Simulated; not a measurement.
# Li2Yb2Cl8, r2SCAN: a self-consistent calculation at fixed positions

Program: an electronic-structure code (development build), plane waves with its own PAW datasets. The cell is a known structure type with other elements put in, then strained and with its atoms displaced. It was generated, and needn't be a real material.

## Input

Lengths are in Å, energies in eV and positions fractional. Keys for the starting density, mixing and convergence are left out.

```yaml
crystal:
  lattice:
    - [0.090441, 6.376706, -0.013051]
    - [6.203459, 0.090441, 0.187249]
    - [2.953846, 3.247032, -6.4843]
  atoms:
    - { symbol: Li, position: [0.369464, 0.090162, 0.754011] }
    - { symbol: Li, position: [0.653273, 0.884248, 0.220801] }
    - { symbol: Yb, position: [0.912003, 0.624736, 0.749521], spin: 1.0 }
    - { symbol: Yb, position: [0.105054, 0.356733, 0.275597], spin: 1.0 }
    - { symbol: Cl, position: [0.857337, 0.658968, 0.07114] }
    - { symbol: Cl, position: [0.140873, 0.99591, 0.59833] }
    - { symbol: Cl, position: [0.522716, 0.276343, 0.094158] }
    - { symbol: Cl, position: [0.711349, 0.374338, 0.602716] }
    - { symbol: Cl, position: [0.150097, 0.301704, 0.901078] }
    - { symbol: Cl, position: [0.829083, 0.992325, 0.418009] }
    - { symbol: Cl, position: [0.420871, 0.72598, 0.959885] }
    - { symbol: Cl, position: [0.26929, 0.595112, 0.401044] }
kpoints:
  mp_grid: { grid: [3, 3, 3], shift: [0.0, 0.5, 0.0] }
magnetization:
  spin_polarized: true
scf:
  occupations: { method: fermi_dirac, width: 0.1063 }
hamiltonian:
  pseudopotentials: { kind: paw }
  xc: r2scan
basis:
  ecutwfc: 500
```

## Result

- Free energy: -36714.9035 eV per cell, -3059.5753 eV per atom (its zero depends on the PAW datasets)
- Energy extrapolated to zero smearing: -36714.8257 eV per cell
- Valence electrons: 110
- k-points at the start of the run: 14
- Spin: collinear
- Total spin moment of the cell: about 1.9 μB

Electrons near each atom are the smooth valence density's integral over a sphere (radii in Å: Li 1.40, Yb 1.40, Cl 1.28). The spheres may overlap, only waves up to 11 Å⁻¹ are summed, and the values aren't ionic charges. The spin moments are the program's own, from other spheres that don't overlap.

| Atom | Electrons | Spin moment, μB |
|---|---|---|
| Li 1 | 2.98 | 0.00 |
| Li 2 | 2.73 | 0.00 |
| Yb 3 | 21.92 | 0.78 |
| Yb 4 | 21.92 | 0.81 |
| Cl 5 | 6.35 | 0.01 |
| Cl 6 | 6.38 | 0.02 |
| Cl 7 | 6.29 | 0.05 |
| Cl 8 | 6.27 | 0.02 |
| Cl 9 | 6.29 | 0.01 |
| Cl 10 | 6.32 | 0.03 |
| Cl 11 | 6.27 | 0.05 |
| Cl 12 | 6.32 | 0.02 |

Long-wave Fourier components of the smooth valence density, as its integral over the cell times exp(-iG·r), in electrons:

| h k l | d, Å | Re | Im |
|---|---|---|---|
| 0 0 1 | 6.562 | -1.63 | 0.03 |
| 1 0 1 | 5.746 | -26.1 | 3.83 |
| 0 1 0 | 5.735 | -28.1 | -2.41 |
| 1 0 0 | 5.722 | 31.7 | -3.30 |
| 0 1 1 | 5.476 | -28.6 | 3.53 |
| 1 1 1 | 4.508 | -7.39 | -1.36 |
| 1 -1 0 | 4.379 | -1.06 | 0.04 |
| 1 1 0 | 3.786 | -32.2 | 1.42 |
| 1 -1 1 | 3.722 | 41.9 | -7.63 |
| 0 1 -1 | 3.678 | 16.0 | 3.64 |
| 1 1 2 | 3.649 | 37.2 | -7.62 |
| 1 0 2 | 3.616 | -13.5 | 7.95 |
| 1 0 -1 | 3.598 | 5.74 | -2.91 |
| 1 -1 -1 | 3.568 | -38.4 | 0.28 |

This state isn't known to be the ground state.
